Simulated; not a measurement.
# O4K2Ni2, PBE: a self-consistent calculation at fixed positions

Program: an electronic-structure code (development build), plane waves with its own PAW datasets. The cell is a known structure type with other elements put in, at an estimated volume. It was generated, and needn't be a real material.

## Input

Lengths are in Å, energies in eV and positions fractional. Keys for the starting density, mixing and convergence are left out.

```yaml
crystal:
  lattice:
    - [3.84704, 0.0, 0.0]
    - [0.0, 3.84704, 0.0]
    - [0.0, 0.0, 7.982785]
  atoms:
    - { symbol: O, position: [0.75, 0.25, 0.0] }
    - { symbol: O, position: [0.25, 0.75, 0.0] }
    - { symbol: K, position: [0.25, 0.25, 0.6598] }
    - { symbol: K, position: [0.75, 0.75, 0.3402] }
    - { symbol: Ni, position: [0.25, 0.25, 0.0768], spin: 2, spin_axis: [0.49932, -0.1899, -0.84535] }
    - { symbol: Ni, position: [0.75, 0.75, 0.9232], spin: 2, spin_axis: [-0.2313, -0.00643, 0.97286] }
    - { symbol: O, position: [0.25, 0.25, 0.3188] }
    - { symbol: O, position: [0.75, 0.75, 0.6812] }
kpoints:
  mp_grid: { grid: [5, 5, 3], shift: [0.5, 0.5, 0.5] }
magnetization:
  noncollinear: true
  spin_orbit: false
scf:
  occupations: { method: fermi_dirac }
hamiltonian:
  pseudopotentials: { kind: paw }
  xc: pbe
basis:
  ecutwfc: 420
```

## Result

- Free energy: -17022.0747 eV per cell, -2127.7593 eV per atom (its zero depends on the PAW datasets)
- Energy extrapolated to zero smearing: -17021.9771 eV per cell
- Valence electrons: 78
- k-points at the start of the run: 12
- Spin: spinor wavefunctions
- Total spin moment of the cell: about (0.0, 0.0, 0.0) μB

Electrons near each atom are the smooth valence density's integral over a sphere (radii in Å: O 0.95, K 1.40, Ni 1.38). The spheres may overlap, only waves up to 11 Å⁻¹ are summed, and the values aren't ionic charges. The spin moments are the program's own, under a smooth weight round each atom that overlaps its neighbours', so an atom can show some of a neighbour's spin and they needn't add up to the total.

| Atom | Electrons | Spin moment (x, y, z), μB |
|---|---|---|
| O 1 | 5.61 | 0.00, 0.00, 0.00 |
| O 2 | 5.61 | 0.00, 0.00, 0.00 |
| K 3 | 7.83 | 0.00, 0.00, 0.00 |
| K 4 | 7.83 | 0.00, 0.00, 0.00 |
| Ni 5 | 17.83 | 0.52, -0.13, -1.28 |
| Ni 6 | 17.83 | -0.51, 0.13, 1.28 |
| O 7 | 5.50 | 0.23, -0.06, -0.56 |
| O 8 | 5.50 | -0.22, 0.06, 0.56 |

Long-wave Fourier components of the smooth valence density, as its integral over the cell times exp(-iG·r), in electrons:

| h k l | d, Å | Re | Im |
|---|---|---|---|
| 0 0 1 | 7.983 | 28.2 | 0.00 |
| 0 0 2 | 3.991 | 15.1 | 0.00 |
| 0 1 1 | 3.466 | -12.6 | 0.00 |
| 0 1 -1 | 3.466 | 12.6 | 0.00 |
| 1 0 1 | 3.466 | -12.6 | 0.00 |
| 1 0 -1 | 3.466 | 12.6 | 0.00 |
| 0 1 2 | 2.770 | -23.3 | 0.00 |
| 0 1 -2 | 2.770 | 23.3 | 0.00 |
| 1 0 2 | 2.770 | -23.3 | 0.00 |
| 1 0 -2 | 2.770 | 23.3 | 0.00 |
| 1 1 0 | 2.720 | -34.8 | 0.00 |
| 1 -1 0 | 2.720 | 34.8 | 0.00 |
| 0 0 3 | 2.661 | 28.2 | 0.00 |
| 1 1 1 | 2.575 | -6.06 | 0.00 |

This state isn't known to be the ground state.
